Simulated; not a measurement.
# Ir7, r2SCAN: a self-consistent calculation at fixed positions

Program: an electronic-structure code (development build), plane waves with its own PAW datasets. The cell is a crystal's, with a point defect. It was generated, and needn't be a real material.

## Input

Lengths are in Å, energies in eV and positions fractional. Keys for the starting density, mixing and convergence are left out.

```yaml
crystal:
  lattice:
    - [-1.705133, 3.551279, 1.858716]
    - [3.530718, 0.067823, 3.702238]
    - [3.604597, 3.651473, -0.006056]
  atoms:
    - { symbol: Ir, position: [0.004197, 0.993315, 0.0088] }
    - { symbol: Ir, position: [0.009428, 0.996526, 0.505361] }
    - { symbol: Ir, position: [0.996191, 0.493266, 0.004171] }
    - { symbol: Ir, position: [0.014184, 0.498078, 0.500703] }
    - { symbol: Ir, position: [0.50129, 0.747351, 0.99004] }
    - { symbol: Ir, position: [0.499145, 0.760916, 0.501686] }
    - { symbol: Ir, position: [0.490867, 0.26492, 0.978747] }
kpoints:
  mp_grid: { grid: [5, 4, 4], shift: [0.0, 0.5, 0.0] }
magnetization:
  spin_polarized: false
scf:
  occupations: { method: gaussian, width: 0.0113 }
  lower_state_search: "off"
hamiltonian:
  pseudopotentials: { kind: paw }
  xc: r2scan
basis:
  ecutwfc: 500
```

## Result

- Free energy: -83636.2557 eV per cell, -11948.0365 eV per atom (its zero depends on the PAW datasets)
- Energy extrapolated to zero smearing: -83636.2557 eV per cell
- Valence electrons: 119
- k-points at the start of the run: 40
- Spin: not polarised

Electrons near each atom are the smooth valence density's integral over a sphere (radii in Å: Ir 1.40). The spheres may overlap, only waves up to 11 Å⁻¹ are summed, and the values aren't ionic charges.

| Atom | Electrons |
|---|---|
| Ir 1 | 16.86 |
| Ir 2 | 16.75 |
| Ir 3 | 16.92 |
| Ir 4 | 16.68 |
| Ir 5 | 16.82 |
| Ir 6 | 16.75 |
| Ir 7 | 16.79 |

Long-wave Fourier components of the smooth valence density, as its integral over the cell times exp(-iG·r), in electrons:

| h k l | d, Å | Re | Im |
|---|---|---|---|
| 0 1 0 | 4.417 | -0.57 | 13.1 |
| 0 1 1 | 4.327 | -1.53 | -13.0 |
| 0 0 1 | 4.224 | 12.6 | 2.09 |
| 1 0 0 | 4.118 | 12.4 | -2.59 |
| 1 0 1 | 3.583 | -11.2 | -1.71 |
| 1 1 1 | 3.358 | 0.53 | 9.86 |
| 1 -1 0 | 3.213 | 1.08 | 10.2 |
| 1 1 0 | 2.844 | -0.13 | -9.41 |
| 1 -1 -1 | 2.711 | 1.69 | -9.45 |
| 1 0 -1 | 2.564 | -8.25 | 2.93 |
| 0 2 1 | 2.554 | -8.39 | -1.08 |
| 0 1 -1 | 2.491 | -1.90 | -7.91 |
| 1 1 2 | 2.456 | -1.45 | -9.04 |
| 0 1 2 | 2.442 | 0.90 | 7.02 |

This state isn't known to be the ground state.
